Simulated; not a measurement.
# O2NBH4, PBE: a self-consistent calculation at fixed positions

Program: an electronic-structure code (development build), plane waves with its own PAW datasets. The system is an isolated atom, molecule or cluster in a periodic box.

## Input

Lengths are in Å, energies in eV and positions fractional. Keys for the starting density, mixing and convergence are left out.

```yaml
crystal:
  lattice:
    - [13.414886, 0.0, 0.0]
    - [0.0, 13.852042, 0.0]
    - [0.0, 0.0, 14.465715]
  atoms:
    - { symbol: O, position: [0.552618716, 0.527115317, 0.614947248] }
    - { symbol: "N", position: [0.583758798, 0.539320145, 0.525255461] }
    - { symbol: B, position: [0.511881036, 0.477670083, 0.455186561] }
    - { symbol: O, position: [0.473038004, 0.586810908, 0.61745755] }
    - { symbol: H, position: [0.587491849, 0.600510161, 0.507498592] }
    - { symbol: H, position: [0.503821265, 0.50986841, 0.38254245] }
    - { symbol: H, position: [0.473815562, 0.399489839, 0.482437194] }
    - { symbol: H, position: [0.412508151, 0.550466212, 0.614927649] }
kpoints:
  mp_grid: { grid: [1, 1, 1], shift: [0.0, 0.0, 0.0] }
magnetization:
  spin_polarized: false
scf:
  occupations: { method: fermi_dirac, width: 0.0111 }
  lower_state_search: "off"
hamiltonian:
  pseudopotentials: { kind: paw }
  xc: pbe
basis:
  ecutwfc: 420
```

## Result

- Free energy: -1732.1302 eV per cell, -216.5163 eV per atom (its zero depends on the PAW datasets)
- Energy extrapolated to zero smearing: -1732.1302 eV per cell
- Valence electrons: 24
- k-points at the start of the run: 1
- Spin: not polarised

Electrons near each atom are the smooth valence density's integral over a sphere (radii in Å: O 0.95, N 1.02, B 1.15, H 0.66). The spheres may overlap, only waves up to 11 Å⁻¹ are summed, and the values aren't ionic charges.

| Atom | Electrons |
|---|---|
| O 1 | 6.00 |
| N 2 | 5.56 |
| B 3 | 3.14 |
| O 4 | 6.02 |
| H 5 | 1.25 |
| H 6 | 0.83 |
| H 7 | 0.74 |
| H 8 | 1.08 |

Long-wave Fourier components of the smooth valence density, as its integral over the cell times exp(-iG·r), in electrons:

| h k l | d, Å | Re | Im |
|---|---|---|---|
| 0 0 1 | 14.466 | -19.8 | 7.85 |
| 0 1 0 | 13.852 | -21.9 | 5.21 |
| 1 0 0 | 13.415 | -22.1 | 3.57 |
| 0 1 1 | 10.005 | 14.8 | -11.0 |
| 0 1 -1 | 10.005 | 21.4 | 3.05 |
| 1 0 1 | 9.836 | 17.4 | -10.6 |
| 1 0 -1 | 9.836 | 18.8 | 3.94 |
| 1 1 0 | 9.637 | 19.6 | -8.28 |
| 1 -1 0 | 9.637 | 20.8 | 1.24 |
| 1 1 1 | 8.020 | -12.1 | 13.5 |
| 1 1 -1 | 8.020 | -19.8 | 0.23 |
| 1 -1 1 | 8.020 | -19.5 | 6.02 |
| 1 -1 -1 | 8.020 | -14.9 | -6.72 |
| 0 0 2 | 7.233 | 9.73 | -11.2 |

This state isn't known to be the ground state.
